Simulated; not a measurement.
# NH3, PBE0: a self-consistent calculation at fixed positions

Program: an electronic-structure code (development build), plane waves with its own PAW datasets. The system is an isolated atom, molecule or cluster in a periodic box.

## Input

Lengths are in Å, energies in eV and positions fractional. Keys for the starting density, mixing and convergence are left out.

```yaml
crystal:
  lattice:
    - [10.469036, 0.0, 0.0]
    - [0.0, 10.104694, 0.0]
    - [0.0, 0.0, 10.222665]
  atoms:
    - { symbol: "N", position: [0.49600562, 0.474295766, 0.489897216] }
    - { symbol: H, position: [0.429922501, 0.512599383, 0.55971617] }
    - { symbol: H, position: [0.529850169, 0.554575902, 0.44028383] }
    - { symbol: H, position: [0.570077499, 0.445424098, 0.545591895] }
kpoints:
  mp_grid: { grid: [1, 1, 1], shift: [0, 0, 0] }
magnetization:
  spin_polarized: false
scf:
  occupations: { method: gaussian, width: 0.028 }
hamiltonian:
  pseudopotentials: { kind: paw }
  xc: pbe0
basis:
  ecutwfc: 420
```

## Result

- Free energy: -432.6697 eV per cell, -108.1674 eV per atom (its zero depends on the PAW datasets)
- Valence electrons: 8
- k-points at the start of the run: 1
- Spin: not polarised

Electrons near each atom are the smooth valence density's integral over a sphere (radii in Å: N 1.02, H 0.66). The spheres may overlap, only waves up to 11 Å⁻¹ are summed, and the values aren't ionic charges.

| Atom | Electrons |
|---|---|
| N 1 | 5.41 |
| H 2 | 0.88 |
| H 3 | 0.96 |
| H 4 | 0.99 |

Long-wave Fourier components of the smooth valence density, as its integral over the cell times exp(-iG·r), in electrons:

| h k l | d, Å | Re | Im |
|---|---|---|---|
| 1 0 0 | 10.469 | -7.55 | -0.01 |
| 0 0 1 | 10.223 | -7.54 | -0.15 |
| 0 1 0 | 10.105 | -7.50 | -0.83 |
| 1 0 1 | 7.314 | 7.16 | 0.18 |
| 1 0 -1 | 7.314 | 7.08 | -0.17 |
| 1 1 0 | 7.271 | 7.12 | 0.81 |
| 1 -1 0 | 7.271 | 7.05 | -0.76 |
| 0 1 1 | 7.186 | 7.11 | 0.93 |
| 0 1 -1 | 7.186 | 7.03 | 0.67 |
| 1 1 1 | 5.925 | -6.79 | -0.88 |
| 1 1 -1 | 5.925 | -6.64 | -0.68 |
| 1 -1 1 | 5.925 | -6.66 | 0.53 |
| 1 -1 -1 | 5.925 | -6.64 | 0.94 |
| 2 0 0 | 5.234 | 6.36 | 0.01 |

This state isn't known to be the ground state.
